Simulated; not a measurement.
# Au2Ba2Sb2, r2SCAN: a self-consistent calculation at fixed positions

Program: an electronic-structure code (development build), plane waves with its own PAW datasets. The cell matches entry 1510593 of the Crystallography Open Database, at 1.029 times its volume per atom.

## Input

Lengths are in Å, energies in eV and positions fractional. Keys for the starting density, mixing and convergence are left out.

```yaml
crystal:
  lattice:
    - [4.792104, 0.0, 0.0]
    - [-2.396052, 4.150087, 0.0]
    - [0.0, 0.0, 9.388323]
  atoms:
    - { symbol: Au, position: [0.0, 0.0, 0.0] }
    - { symbol: Au, position: [0.0, 0.0, 0.5] }
    - { symbol: Ba, position: [0.3333, 0.6667, 0.25] }
    - { symbol: Ba, position: [0.6666, 0.3333, 0.75] }
    - { symbol: Sb, position: [0.3333, 0.6667, 0.75] }
    - { symbol: Sb, position: [0.6666, 0.3333, 0.25] }
kpoints:
  mp_grid: { grid: [4, 4, 2], shift: [0.0, 0.0, 0.0] }
magnetization:
  spin_polarized: false
scf:
  occupations: { method: fermi_dirac }
  lower_state_search: "off"
hamiltonian:
  pseudopotentials: { kind: paw }
  xc: r2scan
basis:
  ecutwfc: 500
```

## Result

- Free energy: -51250.9418 eV per cell, -8541.8236 eV per atom (its zero depends on the PAW datasets)
- Energy extrapolated to zero smearing: -51250.8994 eV per cell
- Valence electrons: 88
- k-points at the start of the run: 14
- Spin: not polarised

Electrons near each atom are the smooth valence density's integral over a sphere (radii in Å: Au 1.40, Ba 1.40, Sb 1.40). The spheres may overlap, only waves up to 11 Å⁻¹ are summed, and the values aren't ionic charges.

| Atom | Electrons |
|---|---|
| Au 1 | 17.71 |
| Au 2 | 17.71 |
| Ba 3 | 7.63 |
| Ba 4 | 7.63 |
| Sb 5 | 13.31 |
| Sb 6 | 13.31 |

Long-wave Fourier components of the smooth valence density, as its integral over the cell times exp(-iG·r), in electrons:

| h k l | d, Å | Re | Im |
|---|---|---|---|
| 0 0 2 | 4.694 | -4.99 | 0.00 |
| 0 1 0 | 4.150 | 12.9 | 0.00 |
| 1 0 0 | 4.150 | 12.9 | -0.01 |
| 1 -1 0 | 4.150 | 12.9 | -0.01 |
| 0 1 1 | 3.796 | -9.86 | 0.00 |
| 0 1 -1 | 3.796 | 9.86 | 0.00 |
| 1 0 1 | 3.796 | 9.85 | 0.00 |
| 1 0 -1 | 3.796 | -9.85 | 0.00 |
| 1 -1 1 | 3.796 | -9.85 | 0.00 |
| 1 -1 -1 | 3.796 | 9.85 | 0.00 |
| 0 1 2 | 3.109 | 37.1 | 0.00 |
| 0 1 -2 | 3.109 | 37.1 | 0.00 |
| 1 0 2 | 3.109 | 37.1 | 0.00 |
| 1 0 -2 | 3.109 | 37.1 | 0.00 |

This state isn't known to be the ground state.
